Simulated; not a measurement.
# Nb2N2, PBE0: a self-consistent calculation at fixed positions

Program: an electronic-structure code (development build), plane waves with its own PAW datasets. The cell is strained, with displaced atoms. It was generated, and needn't be a real material.

## Input

Lengths are in Å, energies in eV and positions fractional. Keys for the starting density, mixing and convergence are left out.

```yaml
crystal:
  lattice:
    - [-2.242493, 4.331943, 2.16457]
    - [2.203264, -0.037702, 2.200745]
    - [2.233117, 2.195061, -0.067555]
  atoms:
    - { symbol: Nb, position: [0.988528, 0.981116, 0.994646], spin: 1.0 }
    - { symbol: Nb, position: [0.501571, 0.526317, 0.014733], spin: 1.0 }
    - { symbol: "N", position: [0.270325, 0.751982, 0.488222] }
    - { symbol: "N", position: [0.762787, 0.249484, 0.49489] }
kpoints:
  mp_grid: { grid: [2, 4, 4], shift: [0, 0, 0] }
magnetization:
  spin_polarized: true
scf:
  occupations: { method: fermi_dirac, width: 0.0139 }
hamiltonian:
  pseudopotentials: { kind: paw }
  xc: pbe0
basis:
  ecutwfc: 420
```

## Result

The hybrid ran on the mesh above. Its free energy and density were then corrected to a 4×7×7 mesh, by adding the change that a PBE run showed between the two meshes.

- Free energy: -9879.4939 eV per cell, -2469.8735 eV per atom (its zero depends on the PAW datasets)
- Valence electrons: 36
- k-points at the start of the run: 20
- Spin: collinear, with every site's spin moment under 0.01 μB

Electrons near each atom are the smooth valence density's integral over a sphere (radii in Å: Nb 1.40, N 1.02). The spheres may overlap, only waves up to 11 Å⁻¹ are summed, and the values aren't ionic charges.

| Atom | Electrons |
|---|---|
| Nb 1 | 11.67 |
| Nb 2 | 11.71 |
| N 3 | 5.07 |
| N 4 | 5.13 |

Long-wave Fourier components of the smooth valence density, as its integral over the cell times exp(-iG·r), in electrons:

| h k l | d, Å | Re | Im |
|---|---|---|---|
| 1 0 0 | 5.075 | -0.23 | 0.86 |
| 0 1 0 | 2.690 | 0.09 | 1.73 |
| 1 0 1 | 2.684 | 0.02 | 1.27 |
| 0 1 1 | 2.659 | 0.21 | 2.43 |
| 0 0 1 | 2.613 | 5.35 | -0.67 |
| 1 -1 0 | 2.567 | 5.15 | 1.22 |
| 2 0 0 | 2.538 | 5.17 | 1.93 |
| 1 1 1 | 2.509 | 4.65 | 0.10 |
| 1 -1 -1 | 2.228 | 13.7 | 0.00 |
| 1 1 0 | 2.224 | 13.7 | -0.46 |
| 2 0 1 | 2.189 | 13.3 | -0.46 |
| 1 0 -1 | 2.077 | 0.22 | -0.20 |
| 2 -1 0 | 2.029 | 0.21 | -0.48 |
| 2 1 1 | 1.984 | 0.12 | 2.03 |

This state isn't known to be the ground state.
